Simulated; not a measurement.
# O6CdMo2, PBE: a self-consistent calculation at fixed positions

Program: an electronic-structure code (development build), plane waves with its own PAW datasets. The cell is a known structure type with other elements put in, at an estimated volume. It was generated, and needn't be a real material.

## Input

Lengths are in Å, energies in eV and positions fractional. Keys for the starting density, mixing and convergence are left out.

```yaml
crystal:
  lattice:
    - [0.0, 3.593026, 0.0]
    - [4.712322, -1.796513, 0.0]
    - [2.63309, 0.0, -6.517133]
  atoms:
    - { symbol: O, position: [0.306, 0.612, 0.5623] }
    - { symbol: O, position: [0.694, 0.388, 0.4377] }
    - { symbol: Cd, position: [0.0, 0.0, 0.0] }
    - { symbol: Mo, position: [0.188, 0.376, 0.3603] }
    - { symbol: Mo, position: [0.812, 0.624, 0.6397] }
    - { symbol: O, position: [0.331, 0.662, 0.1265] }
    - { symbol: O, position: [0.669, 0.338, 0.8735] }
    - { symbol: O, position: [0.027, 0.054, 0.3024] }
    - { symbol: O, position: [0.973, 0.946, 0.6976] }
kpoints:
  mp_grid: { grid: [5, 4, 3], shift: [0.5, 0.5, 0.0] }
magnetization:
  spin_polarized: false
scf:
  occupations: { method: fermi_dirac }
  lower_state_search: "off"
hamiltonian:
  pseudopotentials: { kind: paw }
  xc: pbe
basis:
  ecutwfc: 420
```

## Result

- Free energy: -21569.7765 eV per cell, -2396.6418 eV per atom (its zero depends on the PAW datasets)
- Energy extrapolated to zero smearing: -21569.6813 eV per cell
- Valence electrons: 84
- k-points at the start of the run: 30
- Spin: not polarised

Electrons near each atom are the smooth valence density's integral over a sphere (radii in Å: O 0.95, Cd 1.40, Mo 1.40). The spheres may overlap, only waves up to 11 Å⁻¹ are summed, and the values aren't ionic charges.

| Atom | Electrons |
|---|---|
| O 1 | 5.91 |
| O 2 | 5.91 |
| Cd 3 | 18.69 |
| Mo 4 | 14.59 |
| Mo 5 | 14.59 |
| O 6 | 5.83 |
| O 7 | 5.83 |
| O 8 | 5.83 |
| O 9 | 5.83 |

Long-wave Fourier components of the smooth valence density, as its integral over the cell times exp(-iG·r), in electrons:

| h k l | d, Å | Re | Im |
|---|---|---|---|
| 0 0 1 | 6.517 | -3.39 | 0.00 |
| 0 1 1 | 4.489 | 15.4 | 0.00 |
| 0 1 0 | 4.369 | -1.74 | 0.00 |
| 1 0 0 | 3.323 | 22.0 | 0.00 |
| 1 -1 0 | 3.323 | 22.0 | 0.00 |
| 0 1 2 | 3.263 | 29.8 | 0.00 |
| 0 0 2 | 3.259 | 10.1 | 0.00 |
| 1 0 1 | 3.147 | -8.33 | 0.00 |
| 1 -1 -1 | 3.147 | -8.33 | 0.00 |
| 0 1 -1 | 3.127 | 29.4 | 0.00 |
| 1 0 -1 | 2.803 | 20.3 | 0.00 |
| 1 -1 1 | 2.803 | 20.3 | 0.00 |
| 1 0 2 | 2.512 | 3.04 | 0.00 |
| 1 -1 -2 | 2.512 | 3.04 | 0.00 |

This state isn't known to be the ground state.
